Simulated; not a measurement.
# Al, PBE: a self-consistent calculation at fixed positions

Program: an electronic-structure code (development build), plane waves with its own PAW datasets. The cell is a known structure type with other elements put in, then strained and with its atoms displaced. It was generated, and needn't be a real material.

## Input

Lengths are in Å, energies in eV and positions fractional. Keys for the starting density, mixing and convergence are left out.

```yaml
crystal:
  lattice:
    - [-0.021967, 1.948446, 1.947772]
    - [1.817203, 0.047707, 1.878097]
    - [1.888438, 1.950007, -0.023528]
  atoms:
    - { symbol: Al, position: [0.001057, 0.015555, 0.014476] }
kpoints:
  mp_grid: { grid: [8, 8, 8], shift: [0.0, 0.5, 0.5] }
magnetization:
  spin_polarized: false
scf:
  occupations: { method: fermi_dirac, width: 0.0809 }
  lower_state_search: "off"
hamiltonian:
  pseudopotentials: { kind: paw }
  xc: pbe
basis:
  ecutwfc: 420
```

## Result

- Free energy: -537.3464 eV per cell, -537.3464 eV per atom (its zero depends on the PAW datasets)
- Energy extrapolated to zero smearing: -537.3421 eV per cell
- Valence electrons: 3
- k-points at the start of the run: 256
- Spin: not polarised

Electrons near each atom are the smooth valence density's integral over a sphere (radii in Å: Al 1.40). The spheres may overlap, only waves up to 11 Å⁻¹ are summed, and the values aren't ionic charges.

| Atom | Electrons |
|---|---|
| Al 1 | 2.51 |

Long-wave Fourier components of the smooth valence density, as its integral over the cell times exp(-iG·r), in electrons:

| h k l | d, Å | Re | Im |
|---|---|---|---|
| 0 0 1 | 2.236 | -0.03 | 0.00 |
| 1 0 0 | 2.232 | -0.03 | 0.00 |
| 1 1 1 | 2.197 | -0.06 | 0.01 |
| 0 1 0 | 2.126 | -0.10 | 0.01 |
| 1 0 1 | 1.924 | -0.18 | 0.02 |
| 1 1 0 | 1.923 | -0.18 | 0.02 |
| 0 1 1 | 1.862 | -0.19 | 0.04 |
| 2 1 1 | 1.377 | -0.07 | 0.02 |
| 1 0 -1 | 1.372 | -0.07 | -0.01 |
| 1 1 2 | 1.356 | -0.07 | 0.02 |
| 0 1 -1 | 1.343 | -0.07 | 0.00 |
| 1 -1 0 | 1.320 | -0.06 | -0.01 |
| 1 2 1 | 1.305 | -0.06 | 0.02 |
| 2 1 0 | 1.177 | -0.03 | 0.00 |

This state isn't known to be the ground state.
